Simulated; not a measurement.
# RbNdS2, a composed functional: a self-consistent calculation at fixed positions

Program: an electronic-structure code (development build), plane waves with its own PAW datasets. The cell is a crystal's, with a point defect. It was generated, and needn't be a real material.

## Input

Lengths are in Å, energies in eV and positions fractional. Keys for the starting density, mixing and convergence are left out.

```yaml
crystal:
  lattice:
    - [4.286304, 0.002596, 0.001435]
    - [-2.140904, 3.554745, -0.028606]
    - [-2.139887, 1.127577, 7.121921]
  atoms:
    - { symbol: Rb, position: [0.99381, 0.986988, 0.992599] }
    - { symbol: Nd, position: [0.522343, 0.514276, 0.488702] }
    - { symbol: S, position: [0.211119, 0.745073, 0.711056] }
    - { symbol: S, position: [0.776126, 0.239428, 0.281079] }
kpoints:
  mp_grid: { grid: [5, 5, 3], shift: [0.5, 0.5, 0.5] }
magnetization:
  spin_polarized: false
scf:
  occupations: { method: gaussian, width: 0.0341 }
  lower_state_search: "off"
hamiltonian:
  pseudopotentials: { kind: paw }
  xc:
    exchange: { pbe: { weight: 1.0, kappa: 0.797, mu: 0.2611 } }
    correlation: lyp
basis:
  ecutwfc: 420
```

## Result

- Free energy: -12485.9236 eV per cell, -3121.4809 eV per atom (its zero depends on the PAW datasets)
- Energy extrapolated to zero smearing: -12485.9150 eV per cell
- Valence electrons: 35
- k-points at the start of the run: 38
- Spin: not polarised

Electrons near each atom are the smooth valence density's integral over a sphere (radii in Å: Rb 1.40, Nd 1.40, S 1.32). The spheres may overlap, only waves up to 11 Å⁻¹ are summed, and the values aren't ionic charges.

| Atom | Electrons |
|---|---|
| Rb 1 | 7.52 |
| Nd 2 | 11.48 |
| S 3 | 5.39 |
| S 4 | 5.42 |

Long-wave Fourier components of the smooth valence density, as its integral over the cell times exp(-iG·r), in electrons:

| h k l | d, Å | Re | Im |
|---|---|---|---|
| 0 0 1 | 7.131 | -6.55 | -0.53 |
| 1 0 0 | 3.616 | -1.27 | 1.38 |
| 1 -1 -1 | 3.611 | -2.80 | 0.51 |
| 0 0 2 | 3.566 | 6.58 | 1.29 |
| 0 1 0 | 3.517 | -2.59 | 1.12 |
| 1 0 -1 | 3.482 | 5.67 | -1.78 |
| 1 -1 0 | 3.480 | 6.00 | -0.56 |
| 0 1 1 | 3.358 | 5.86 | -0.01 |
| 1 0 1 | 3.017 | 15.8 | 0.24 |
| 1 -1 -2 | 3.013 | 16.1 | -2.14 |
| 0 1 -1 | 2.983 | 15.9 | -0.76 |
| 1 0 -2 | 2.797 | -0.83 | 1.48 |
| 1 -1 1 | 2.797 | -0.14 | -0.07 |
| 0 1 2 | 2.714 | -0.34 | 0.52 |

This state isn't known to be the ground state.
